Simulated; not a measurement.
# YSi2Rh2, PBE with spin-orbit coupling: a self-consistent calculation at fixed positions

Program: an electronic-structure code (development build), plane waves with its own PAW datasets. The cell matches entry 1537998 of the Crystallography Open Database, at 1.029 times its volume per atom.

## Input

Lengths are in Å, energies in eV and positions fractional. Keys for the starting density, mixing and convergence are left out.

```yaml
crystal:
  lattice:
    - [-2.0350841, 2.0350841, 5.00819506]
    - [2.0350841, -2.0350841, 5.00819506]
    - [2.0350841, 2.0350841, -5.00819506]
  atoms:
    - { symbol: "Y", position: [0.0, 0.0, 0.0] }
    - { symbol: Si, position: [0.375, 0.375, 0.0] }
    - { symbol: Si, position: [0.625, 0.625, 0.0] }
    - { symbol: Rh, position: [0.75, 0.25, 0.5], spin: 1, spin_axis: [-0.35232, 0.35232, 0.86703] }
    - { symbol: Rh, position: [0.25, 0.75, 0.5], spin: 1, spin_axis: [-0.35232, 0.35232, 0.86703] }
kpoints:
  mp_grid: { grid: [5, 5, 6], shift: [0.0, 0.0, 0.0] }
magnetization:
  noncollinear: true
  spin_orbit: true
scf:
  occupations: { method: fermi_dirac, width: 0.0436 }
hamiltonian:
  pseudopotentials: { kind: paw_fr }
  xc: pbe
basis:
  ecutwfc: 420
```

## Result

- Free energy: -17936.0253 eV per cell, -3587.2051 eV per atom (its zero depends on the PAW datasets)
- Energy extrapolated to zero smearing: -17936.0165 eV per cell
- Valence electrons: 53
- k-points at the start of the run: 76
- Spin: spinor wavefunctions, with every site's spin moment under 0.01 μB

Electrons near each atom are the smooth valence density's integral over a sphere (radii in Å: Y 1.40, Si 1.40, Rh 1.40). The spheres may overlap, only waves up to 11 Å⁻¹ are summed, and the values aren't ionic charges.

| Atom | Electrons |
|---|---|
| Y 1 | 8.84 |
| Si 2 | 3.87 |
| Si 3 | 3.87 |
| Rh 4 | 16.58 |
| Rh 5 | 16.58 |

Long-wave Fourier components of the smooth valence density, as its integral over the cell times exp(-iG·r), in electrons:

| h k l | d, Å | Re | Im |
|---|---|---|---|
| 1 1 -1 | 5.008 | -20.5 | 0.00 |
| 0 1 0 | 3.771 | 4.04 | 0.00 |
| 0 1 -1 | 3.771 | 4.04 | 0.00 |
| 1 0 0 | 3.771 | 4.04 | 0.00 |
| 1 0 -1 | 3.771 | 4.04 | 0.00 |
| 0 0 1 | 2.878 | -13.9 | 0.00 |
| 1 -1 0 | 2.878 | -13.9 | 0.00 |
| 1 2 -2 | 2.581 | 5.20 | 0.00 |
| 1 2 -1 | 2.581 | 5.20 | 0.00 |
| 2 1 -2 | 2.581 | 5.20 | 0.00 |
| 2 1 -1 | 2.581 | 5.20 | 0.00 |
| 2 2 -2 | 2.504 | 20.8 | 0.00 |
| 0 2 -1 | 2.495 | 21.9 | 0.00 |
| 1 1 0 | 2.495 | 21.9 | 0.00 |

This state isn't known to be the ground state.
